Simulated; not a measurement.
# Li8Ge8, r2SCAN: a self-consistent calculation at fixed positions

Program: an electronic-structure code (development build), plane waves with its own PAW datasets. The cell is a known structure type with other elements put in, at an estimated volume. It was generated, and needn't be a real material.

## Input

Lengths are in Å, energies in eV and positions fractional. Keys for the starting density, mixing and convergence are left out.

```yaml
crystal:
  lattice:
    - [5.617263, 0.0, 0.0]
    - [0.0, 4.971207, 0.0]
    - [0.748579, 0.0, 9.099111]
  atoms:
    - { symbol: Li, position: [0.8852, 0.3876, 0.3299] }
    - { symbol: Li, position: [0.6148, 0.8876, 0.1701] }
    - { symbol: Li, position: [0.1148, 0.6124, 0.6701] }
    - { symbol: Li, position: [0.3852, 0.1124, 0.8299] }
    - { symbol: Li, position: [0.1964, 0.6597, 0.0293] }
    - { symbol: Li, position: [0.3036, 0.1597, 0.4707] }
    - { symbol: Li, position: [0.8036, 0.3403, 0.9707] }
    - { symbol: Li, position: [0.6964, 0.8403, 0.5293] }
    - { symbol: Ge, position: [0.02452, 0.8952, 0.29198] }
    - { symbol: Ge, position: [0.47548, 0.3952, 0.20802] }
    - { symbol: Ge, position: [0.97548, 0.1048, 0.70802] }
    - { symbol: Ge, position: [0.52452, 0.6048, 0.79198] }
    - { symbol: Ge, position: [0.19248, 0.1565, 0.11252] }
    - { symbol: Ge, position: [0.30752, 0.6565, 0.38748] }
    - { symbol: Ge, position: [0.80752, 0.8435, 0.88748] }
    - { symbol: Ge, position: [0.69248, 0.3435, 0.61252] }
kpoints:
  mp_grid: { grid: [3, 4, 2], shift: [0.0, 0.0, 0.5] }
magnetization:
  spin_polarized: false
scf:
  occupations: { method: fermi_dirac }
  lower_state_search: "off"
hamiltonian:
  pseudopotentials: { kind: paw }
  xc: r2scan
basis:
  ecutwfc: 500
```

## Result

- Free energy: -36063.7655 eV per cell, -2253.9853 eV per atom (its zero depends on the PAW datasets)
- Energy extrapolated to zero smearing: -36063.6706 eV per cell
- Valence electrons: 136
- k-points at the start of the run: 9
- Spin: not polarised

Electrons near each atom are the smooth valence density's integral over a sphere (radii in Å: Li 1.40, Ge 1.40). The spheres may overlap, only waves up to 11 Å⁻¹ are summed, and the values aren't ionic charges.

| Atom | Electrons |
|---|---|
| Li 1 | 2.83 |
| Li 2 | 2.83 |
| Li 3 | 2.83 |
| Li 4 | 2.83 |
| Li 5 | 2.84 |
| Li 6 | 2.84 |
| Li 7 | 2.84 |
| Li 8 | 2.84 |
| Ge 9 | 13.32 |
| Ge 10 | 13.32 |
| Ge 11 | 13.32 |
| Ge 12 | 13.32 |
| Ge 13 | 13.31 |
| Ge 14 | 13.31 |
| Ge 15 | 13.31 |
| Ge 16 | 13.31 |

Long-wave Fourier components of the smooth valence density, as the integral over the cell of the density times exp(-iG·r), in electrons:

| h k l | d, Å | Re | Im |
|---|---|---|---|
| 1 0 1 | 4.953 | -32.1 | 0.00 |
| 1 0 -1 | 4.603 | 31.8 | 0.00 |
| 0 0 2 | 4.550 | -29.4 | 0.00 |
| 0 1 1 | 4.363 | 8.43 | 0.00 |
| 0 1 -1 | 4.363 | 8.43 | 0.00 |
| 1 1 0 | 3.717 | 36.1 | 0.00 |
| 1 -1 0 | 3.717 | 36.1 | 0.00 |
| 1 1 1 | 3.509 | -7.86 | 0.00 |
| 1 -1 1 | 3.509 | 7.86 | 0.00 |
| 1 1 -1 | 3.377 | -34.3 | 0.00 |
| 1 -1 -1 | 3.377 | 34.3 | 0.00 |
| 0 1 2 | 3.356 | -39.9 | 0.00 |
| 0 1 -2 | 3.356 | 39.9 | 0.00 |
| 1 1 2 | 2.959 | -36.8 | 0.00 |

This state isn't known to be the ground state.
